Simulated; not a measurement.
# TaPtK, PBE: a self-consistent calculation at fixed positions

Program: an electronic-structure code (development build), plane waves with its own PAW datasets. The cell is a known structure type with other elements put in, then strained and with its atoms displaced. It was generated, and needn't be a real material.

## Input

Lengths are in Å, energies in eV and positions fractional. Keys for the starting density, mixing and convergence are left out.

```yaml
crystal:
  lattice:
    - [0.005188, 3.372876, 3.347313]
    - [3.432977, -0.032797, 3.385298]
    - [3.373787, 3.351672, 0.026393]
  atoms:
    - { symbol: Ta, position: [0.250311, 0.268501, 0.248101] }
    - { symbol: Pt, position: [0.518454, 0.489679, 0.503603] }
    - { symbol: K, position: [0.004877, 0.004202, 0.998922] }
kpoints:
  mp_grid: { grid: [5, 5, 5], shift: [0.5, 0.0, 0.5] }
magnetization:
  spin_polarized: false
scf:
  occupations: { method: fermi_dirac }
  lower_state_search: "off"
hamiltonian:
  pseudopotentials: { kind: paw }
  xc: pbe
basis:
  ecutwfc: 420
```

## Result

- Free energy: -23989.4149 eV per cell, -7996.4716 eV per atom (its zero depends on the PAW datasets)
- Energy extrapolated to zero smearing: -23989.3470 eV per cell
- Valence electrons: 40
- k-points at the start of the run: 63
- Spin: not polarised

Electrons near each atom are the smooth valence density's integral over a sphere (radii in Å: Ta 1.40, Pt 1.40, K 1.40). The spheres may overlap, only waves up to 11 Å⁻¹ are summed, and the values aren't ionic charges.

| Atom | Electrons |
|---|---|
| Ta 1 | 10.89 |
| Pt 2 | 16.79 |
| K 3 | 8.06 |

Long-wave Fourier components of the smooth valence density, as its integral over the cell times exp(-iG·r), in electrons:

| h k l | d, Å | Re | Im |
|---|---|---|---|
| 0 1 0 | 3.950 | -8.13 | -9.33 |
| 1 1 1 | 3.899 | -6.21 | 8.88 |
| 1 0 0 | 3.891 | -7.03 | -6.90 |
| 0 0 1 | 3.859 | -6.97 | -7.85 |
| 0 1 1 | 3.400 | 10.2 | 1.18 |
| 1 0 1 | 3.378 | 10.0 | -1.88 |
| 1 1 0 | 3.353 | 10.1 | -0.05 |
| 1 -1 0 | 2.416 | 17.1 | -0.99 |
| 1 2 1 | 2.410 | 17.1 | -1.44 |
| 0 1 -1 | 2.384 | 16.9 | 0.00 |
| 1 1 2 | 2.378 | 16.8 | -1.41 |
| 2 1 1 | 2.376 | 16.7 | -2.38 |
| 1 0 -1 | 2.365 | 16.7 | -0.97 |
| 0 2 1 | 2.067 | -2.62 | 2.72 |

This state isn't known to be the ground state.
